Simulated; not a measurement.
# BaO3Sc, r2SCAN: a self-consistent calculation at fixed positions

Program: an electronic-structure code (development build), plane waves with its own PAW datasets. The cell is a known structure type with other elements put in, at an estimated volume. It was generated, and needn't be a real material.

## Input

Lengths are in Å, energies in eV and positions fractional. Keys for the starting density, mixing and convergence are left out.

```yaml
crystal:
  lattice:
    - [4.216725, 0.0, 0.0]
    - [0.0, 4.216725, 0.0]
    - [0.0, 0.0, 4.216725]
  atoms:
    - { symbol: Ba, position: [0.5, 0.5, 0.5] }
    - { symbol: O, position: [0.5, 0.0, 0.0] }
    - { symbol: O, position: [0.0, 0.5, 0.0] }
    - { symbol: O, position: [0.0, 0.0, 0.5] }
    - { symbol: Sc, position: [0.0, 0.0, 0.0] }
kpoints:
  mp_grid: { grid: [4, 4, 4], shift: [0.5, 0.5, 0.5] }
magnetization:
  spin_polarized: false
scf:
  occupations: { method: fermi_dirac, width: 0.1012 }
  lower_state_search: "off"
hamiltonian:
  pseudopotentials: { kind: paw }
  xc: r2scan
basis:
  ecutwfc: 500
```

## Result

- Free energy: -9818.2109 eV per cell, -1963.6422 eV per atom (its zero depends on the PAW datasets)
- Energy extrapolated to zero smearing: -9818.1318 eV per cell
- Valence electrons: 39
- k-points at the start of the run: 4
- Spin: not polarised

Electrons near each atom are the smooth valence density's integral over a sphere (radii in Å: Ba 1.40, O 0.95, Sc 1.40). The spheres may overlap, only waves up to 11 Å⁻¹ are summed, and the values aren't ionic charges.

| Atom | Electrons |
|---|---|
| Ba 1 | 7.34 |
| O 2 | 5.63 |
| O 3 | 5.63 |
| O 4 | 5.63 |
| Sc 5 | 10.04 |

Long-wave Fourier components of the smooth valence density, as its integral over the cell times exp(-iG·r), in electrons:

| h k l | d, Å | Re | Im |
|---|---|---|---|
| 0 0 1 | 4.217 | 7.70 | 0.00 |
| 0 1 0 | 4.217 | 7.70 | 0.00 |
| 1 0 0 | 4.217 | 7.70 | 0.00 |
| 0 1 1 | 2.982 | 5.12 | 0.00 |
| 0 1 -1 | 2.982 | 5.12 | 0.00 |
| 1 0 1 | 2.982 | 5.12 | 0.00 |
| 1 0 -1 | 2.982 | 5.12 | 0.00 |
| 1 1 0 | 2.982 | 5.12 | 0.00 |
| 1 -1 0 | 2.982 | 5.12 | 0.00 |
| 1 1 1 | 2.434 | -8.41 | 0.00 |
| 1 1 -1 | 2.434 | -8.41 | 0.00 |
| 1 -1 1 | 2.434 | -8.41 | 0.00 |
| 1 -1 -1 | 2.434 | -8.41 | 0.00 |
| 0 0 2 | 2.108 | 15.3 | 0.00 |

This state isn't known to be the ground state.
